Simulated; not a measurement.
# O2Na5PdS, r2SCAN: a self-consistent calculation at fixed positions

Program: an electronic-structure code (development build), plane waves with its own PAW datasets. The cell is a known structure type with other elements put in, at an estimated volume. It was generated, and needn't be a real material.

## Input

Lengths are in Å, energies in eV and positions fractional. Keys for the starting density, mixing and convergence are left out.

```yaml
crystal:
  lattice:
    - [4.60039123, 0.0, 0.0]
    - [0.0, 4.60039123, 0.0]
    - [0.0, 0.0, 8.28262478]
  atoms:
    - { symbol: O, position: [0.0, 0.0, 0.2198] }
    - { symbol: O, position: [0.0, 0.0, 0.7802] }
    - { symbol: Na, position: [0.5, 0.0, 0.2622] }
    - { symbol: Na, position: [0.0, 0.5, 0.2622] }
    - { symbol: Na, position: [0.5, 0.0, 0.7378] }
    - { symbol: Na, position: [0.0, 0.5, 0.7378] }
    - { symbol: Pd, position: [0.0, 0.0, 0.0] }
    - { symbol: Na, position: [0.0, 0.0, 0.5] }
    - { symbol: S, position: [0.5, 0.5, 0.5] }
kpoints:
  mp_grid: { grid: [4, 4, 2], shift: [0.5, 0.5, 0.0] }
magnetization:
  spin_polarized: false
scf:
  occupations: { method: methfessel_paxton, width: 0.0102 }
  lower_state_search: "off"
hamiltonian:
  pseudopotentials: { kind: paw }
  xc: r2scan
basis:
  ecutwfc: 500
```

## Result

- Free energy: -16476.1053 eV per cell, -1830.6784 eV per atom (its zero depends on the PAW datasets)
- Energy extrapolated to zero smearing: -16476.1050 eV per cell
- Valence electrons: 81
- k-points at the start of the run: 6
- Spin: not polarised

Electrons near each atom are the smooth valence density's integral over a sphere (radii in Å: O 0.95, Na 1.40, Pd 1.40, S 1.32). The spheres may overlap, only waves up to 11 Å⁻¹ are summed, and the values aren't ionic charges.

| Atom | Electrons |
|---|---|
| O 1 | 5.74 |
| O 2 | 5.74 |
| Na 3 | 8.34 |
| Na 4 | 8.34 |
| Na 5 | 8.34 |
| Na 6 | 8.34 |
| Pd 7 | 17.95 |
| Na 8 | 8.33 |
| S 9 | 5.26 |

Long-wave Fourier components of the smooth valence density, as its integral over the cell times exp(-iG·r), in electrons:

| h k l | d, Å | Re | Im |
|---|---|---|---|
| 0 0 1 | 8.283 | 2.55 | 0.00 |
| 0 1 0 | 4.600 | 29.0 | 0.00 |
| 1 0 0 | 4.600 | 29.0 | 0.00 |
| 0 0 2 | 4.141 | -13.5 | 0.00 |
| 0 1 1 | 4.022 | 12.6 | 0.00 |
| 0 1 -1 | 4.022 | 12.6 | 0.00 |
| 1 0 1 | 4.022 | 12.6 | 0.00 |
| 1 0 -1 | 4.022 | 12.6 | 0.00 |
| 1 1 0 | 3.253 | 4.23 | 0.00 |
| 1 -1 0 | 3.253 | 4.23 | 0.00 |
| 0 1 2 | 3.078 | 7.05 | 0.00 |
| 0 1 -2 | 3.078 | 7.05 | 0.00 |
| 1 0 2 | 3.078 | 7.05 | 0.00 |
| 1 0 -2 | 3.078 | 7.05 | 0.00 |

This state isn't known to be the ground state.
